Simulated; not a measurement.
# BeSi4, a composed functional: a self-consistent calculation at fixed positions

Program: an electronic-structure code (development build), plane waves with its own PAW datasets. The cell is a known structure type with other elements put in, at an estimated volume. It was generated, and needn't be a real material.

## Input

Lengths are in Å, energies in eV and positions fractional. Keys for the starting density, mixing and convergence are left out.

```yaml
crystal:
  lattice:
    - [0.0, 0.0, 3.580701]
    - [2.960248, -3.419977, 1.790351]
    - [2.960248, 3.419977, -1.790351]
  atoms:
    - { symbol: Be, position: [0.0, 0.0, 0.0] }
    - { symbol: Si, position: [0.3441, 0.8492, 0.5374] }
    - { symbol: Si, position: [0.6559, 0.1508, 0.4626] }
    - { symbol: Si, position: [0.6559, 0.5374, 0.8492] }
    - { symbol: Si, position: [0.3441, 0.4626, 0.1508] }
kpoints:
  mp_grid: { grid: [3, 2, 2], shift: [0, 0, 0] }
magnetization:
  spin_polarized: false
scf:
  occupations: { method: fermi_dirac }
hamiltonian:
  pseudopotentials: { kind: paw }
  xc:
    exchange: pbe
    correlation: pbe
    exx: [{ coeff: 0.337, omega: 0.588 }, { coeff: 0.051 }]
basis:
  ecutwfc: 420
```

## Result

The hybrid ran on the mesh above. Its free energy and density were then corrected to a 6×4×4 mesh, by adding the change that a PBE run showed between the two meshes.

- Free energy: -2634.6966 eV per cell, -526.9393 eV per atom (its zero depends on the PAW datasets)
- Valence electrons: 18
- k-points at the start of the run: 6
- Spin: not polarised

Electrons near each atom are the smooth valence density's integral over a sphere (radii in Å: Be 1.31, Si 1.40). The spheres may overlap, only waves up to 11 Å⁻¹ are summed, and the values aren't ionic charges.

| Atom | Electrons |
|---|---|
| Be 1 | 1.61 |
| Si 2 | 3.94 |
| Si 3 | 3.94 |
| Si 4 | 3.94 |
| Si 5 | 3.94 |

Long-wave Fourier components of the smooth valence density, as its integral over the cell times exp(-iG·r), in electrons:

| h k l | d, Å | Re | Im |
|---|---|---|---|
| 0 0 1 | 4.476 | -0.71 | 0.00 |
| 0 1 0 | 4.476 | -0.71 | 0.00 |
| 0 1 -1 | 3.420 | -1.65 | 0.00 |
| 1 0 0 | 3.172 | -2.31 | 0.00 |
| 1 1 -1 | 3.172 | -2.30 | 0.00 |
| 1 1 0 | 3.064 | 2.21 | 0.00 |
| 1 0 -1 | 3.064 | 2.21 | 0.00 |
| 0 1 1 | 2.960 | -2.71 | 0.00 |
| 1 0 1 | 2.282 | -0.06 | 0.00 |
| 1 1 -2 | 2.282 | -0.06 | 0.00 |
| 1 -1 0 | 2.282 | -0.06 | 0.00 |
| 1 2 -1 | 2.282 | -0.06 | 0.00 |
| 0 0 2 | 2.238 | 0.34 | 0.00 |
| 0 2 0 | 2.238 | 0.34 | 0.00 |

This state isn't known to be the ground state.
